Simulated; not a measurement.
# Co4B3Gd2, PBE: a self-consistent calculation at fixed positions

Program: an electronic-structure code (development build), plane waves with its own PAW datasets. The cell is a crystal's, with a point defect. It was generated, and needn't be a real material.

## Input

Lengths are in Å, energies in eV and positions fractional. Keys for the starting density, mixing and convergence are left out.

```yaml
crystal:
  lattice:
    - [-0.096953, 4.5193, 2.833077]
    - [-0.032812, -4.707018, 3.134908]
    - [5.437544, 0.056291, -3.106198]
  atoms:
    - { symbol: Co, position: [0.804703, 0.555783, 0.987158] }
    - { symbol: Co, position: [0.993871, 0.778696, 0.514166] }
    - { symbol: Co, position: [0.286063, 0.544591, 0.987916] }
    - { symbol: Co, position: [0.01972, 0.30786, 0.507716] }
    - { symbol: B, position: [0.6843, 0.796293, 0.253068] }
    - { symbol: B, position: [0.308609, 0.205082, 0.733726] }
    - { symbol: B, position: [0.97682, 0.566358, 0.762269] }
    - { symbol: Gd, position: [0.331483, 0.138403, 0.215694] }
    - { symbol: Gd, position: [0.600204, 0.870677, 0.774322] }
kpoints:
  mp_grid: { grid: [4, 4, 4], shift: [0.5, 0.0, 0.5] }
magnetization:
  spin_polarized: false
scf:
  occupations: { method: fermi_dirac }
  lower_state_search: "off"
hamiltonian:
  pseudopotentials: { kind: paw }
  xc: pbe
basis:
  ecutwfc: 420
```

## Result

- Free energy: -39622.7319 eV per cell, -4402.5258 eV per atom (its zero depends on the PAW datasets)
- Energy extrapolated to zero smearing: -39621.8016 eV per cell
- Valence electrons: 113
- k-points at the start of the run: 32
- Spin: not polarised

Electrons near each atom are the smooth valence density's integral over a sphere (radii in Å: Co 1.39, B 1.15, Gd 1.40). The spheres may overlap, only waves up to 11 Å⁻¹ are summed, and the values aren't ionic charges.

| Atom | Electrons |
|---|---|
| Co 1 | 16.84 |
| Co 2 | 16.78 |
| Co 3 | 17.14 |
| Co 4 | 16.72 |
| B 5 | 2.78 |
| B 6 | 2.63 |
| B 7 | 3.07 |
| Gd 8 | 15.76 |
| Gd 9 | 15.79 |

Long-wave Fourier components of the smooth valence density, as its integral over the cell times exp(-iG·r), in electrons:

| h k l | d, Å | Re | Im |
|---|---|---|---|
| 0 0 1 | 5.368 | 5.29 | 7.06 |
| 0 1 -1 | 4.702 | -3.99 | 11.6 |
| 1 -1 0 | 4.606 | 3.57 | -0.39 |
| 0 1 0 | 4.593 | -13.2 | 10.4 |
| 1 0 -1 | 4.504 | -14.5 | -0.35 |
| 1 0 0 | 4.354 | 13.7 | -5.30 |
| 1 -1 -1 | 3.524 | 18.8 | 6.29 |
| 1 -1 1 | 3.468 | -18.6 | -7.34 |
| 0 1 -2 | 2.982 | -32.0 | 12.3 |
| 1 1 -1 | 2.977 | -0.26 | 1.07 |
| 1 0 -2 | 2.946 | 44.3 | 4.01 |
| 0 1 1 | 2.899 | -33.1 | 4.24 |
| 1 0 1 | 2.821 | -37.3 | -0.28 |
| 1 -2 1 | 2.717 | 11.2 | 7.95 |

This state isn't known to be the ground state.
